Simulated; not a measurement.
# CuEuO2, a composed functional: a self-consistent calculation at fixed positions

Program: an electronic-structure code (development build), plane waves with its own PAW datasets. The cell is strained, with displaced atoms. It was generated, and needn't be a real material.

## Input

Lengths are in Å, energies in eV and positions fractional. Keys for the starting density, mixing and convergence are left out.

```yaml
crystal:
  lattice:
    - [1.678099, 3.055986, 0.081536]
    - [-1.906506, 3.187858, 0.051507]
    - [0.123206, -1.960879, 5.538761]
  atoms:
    - { symbol: Cu, position: [0.031221, 0.015791, 0.005702], spin: 1.0 }
    - { symbol: Eu, position: [0.51163, 0.483161, 0.510755], spin: 7.0 }
    - { symbol: O, position: [0.13334, 0.034421, 0.303562] }
    - { symbol: O, position: [0.915598, 0.830351, 0.661672] }
kpoints:
  mp_grid: { grid: [4, 3, 2], shift: [0, 0, 0] }
magnetization:
  spin_polarized: true
scf:
  occupations: { method: methfessel_paxton, width: 0.0198 }
hamiltonian:
  pseudopotentials: { kind: paw }
  xc:
    exchange: pbe
    correlation: pbe
    exx: { coeff: 0.259, omega: 0.248 }
basis:
  ecutwfc: 420
```

## Result

The hybrid ran on the mesh above. Its free energy and density were then corrected to a 6×6×3 mesh, by adding the change that a PBE run showed between the two meshes.

- Free energy: -16529.9641 eV per cell, -4132.4910 eV per atom (its zero depends on the PAW datasets)
- Valence electrons: 48
- k-points at the start of the run: 14
- Spin: collinear
- Total spin moment of the cell: about 6.0 μB

Electrons near each atom are the smooth valence density's integral over a sphere (radii in Å: Cu 1.40, Eu 1.40, O 0.95). The spheres may overlap, only waves up to 11 Å⁻¹ are summed, and the values aren't ionic charges. The spin moments are the program's own, from other spheres that don't overlap.

| Atom | Electrons | Spin moment, μB |
|---|---|---|
| Cu 1 | 19.26 | -0.01 |
| Eu 2 | 14.85 | 5.80 |
| O 3 | 5.84 | -0.03 |
| O 4 | 5.81 | -0.04 |

Long-wave Fourier components of the smooth valence density, as its integral over the cell times exp(-iG·r), in electrons:

| h k l | d, Å | Re | Im |
|---|---|---|---|
| 0 0 1 | 5.579 | -1.28 | -0.27 |
| 0 1 0 | 3.151 | 11.8 | 0.61 |
| 1 1 -1 | 3.037 | 11.5 | -3.59 |
| 0 1 -1 | 2.988 | 25.6 | 1.29 |
| 1 0 0 | 2.979 | 11.7 | -3.20 |
| 1 1 0 | 2.961 | 25.4 | -3.29 |
| 1 0 -1 | 2.797 | 24.8 | -2.85 |
| 0 0 2 | 2.789 | 17.7 | -3.42 |
| 0 1 1 | 2.551 | 15.3 | -5.15 |
| 1 0 1 | 2.486 | 13.6 | -3.85 |
| 1 1 -2 | 2.447 | 13.4 | -2.00 |
| 1 1 1 | 2.331 | -2.01 | -6.59 |
| 0 1 -2 | 2.309 | -1.29 | -3.61 |
| 1 0 -2 | 2.197 | -0.88 | 0.51 |

This state isn't known to be the ground state.
